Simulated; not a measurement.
# Rh2Cd6H2Cl2, PBE: a self-consistent calculation at fixed positions

Program: an electronic-structure code (development build), plane waves with its own PAW datasets. The cell is a stack of two films. It was generated, and needn't be a real material.

## Input

Lengths are in Å, energies in eV and positions fractional. Keys for the starting density, mixing and convergence are left out.

```yaml
crystal:
  lattice:
    - [5.420167, -0.003962, -0.011895]
    - [0.00408, -5.592122, -0.001677]
    - [-0.021024, 0.002879, 9.522746]
  atoms:
    - { symbol: Rh, position: [0.96921, 0.195501, 0.575274] }
    - { symbol: Rh, position: [0.492436, 0.68762, 0.263672] }
    - { symbol: Cd, position: [0.509484, 0.211729, 0.089238] }
    - { symbol: Cd, position: [0.998464, 0.96753, 0.237993] }
    - { symbol: Cd, position: [0.484911, 0.211454, 0.40899] }
    - { symbol: Cd, position: [0.982252, 0.441491, 0.246942] }
    - { symbol: Cd, position: [0.746512, 0.711775, 0.565076] }
    - { symbol: Cd, position: [0.245887, 0.692776, 0.577117] }
    - { symbol: H, position: [0.38472, 0.676582, 0.813245] }
    - { symbol: H, position: [0.185833, 0.166259, 0.817092] }
    - { symbol: Cl, position: [0.566003, 0.815674, 0.808952] }
    - { symbol: Cl, position: [0.054257, 0.332248, 0.827617] }
kpoints:
  mp_grid: { grid: [4, 3, 2], shift: [0.5, 0.0, 0.0] }
magnetization:
  spin_polarized: false
scf:
  occupations: { method: fermi_dirac }
  lower_state_search: "off"
hamiltonian:
  pseudopotentials: { kind: paw }
  xc: pbe
basis:
  ecutwfc: 420
```

## Result

- Free energy: -64519.3911 eV per cell, -5376.6159 eV per atom (its zero depends on the PAW datasets)
- Energy extrapolated to zero smearing: -64519.2951 eV per cell
- Valence electrons: 170
- k-points at the start of the run: 12
- Spin: not polarised

Electrons near each atom are the smooth valence density's integral over a sphere (radii in Å: Rh 1.40, Cd 1.40, H 0.66, Cl 1.28). The spheres may overlap, only waves up to 11 Å⁻¹ are summed, and the values aren't ionic charges.

| Atom | Electrons |
|---|---|
| Rh 1 | 15.92 |
| Rh 2 | 15.87 |
| Cd 3 | 18.59 |
| Cd 4 | 18.66 |
| Cd 5 | 18.58 |
| Cd 6 | 18.68 |
| Cd 7 | 18.75 |
| Cd 8 | 18.72 |
| H 9 | 0.81 |
| H 10 | 0.93 |
| Cl 11 | 6.40 |
| Cl 12 | 6.46 |

Long-wave Fourier components of the smooth valence density, as its integral over the cell times exp(-iG·r), in electrons:

| h k l | d, Å | Re | Im |
|---|---|---|---|
| 0 0 1 | 9.523 | -42.2 | -37.5 |
| 0 1 0 | 5.592 | -2.32 | -3.34 |
| 1 0 0 | 5.420 | -0.30 | 2.77 |
| 0 1 -1 | 4.823 | 21.1 | -16.4 |
| 0 1 1 | 4.821 | -9.78 | -20.7 |
| 0 0 2 | 4.761 | -11.4 | -29.3 |
| 1 0 -1 | 4.720 | -10.8 | -5.72 |
| 1 0 1 | 4.702 | -7.58 | 3.33 |
| 1 1 0 | 3.895 | -1.71 | -1.68 |
| 1 -1 0 | 3.889 | -0.19 | 6.86 |
| 0 1 -2 | 3.626 | -7.71 | -11.4 |
| 0 1 2 | 3.624 | 15.7 | -10.2 |
| 1 1 -1 | 3.610 | -15.2 | 11.3 |
| 1 -1 -1 | 3.604 | 13.8 | -8.23 |

This state isn't known to be the ground state.
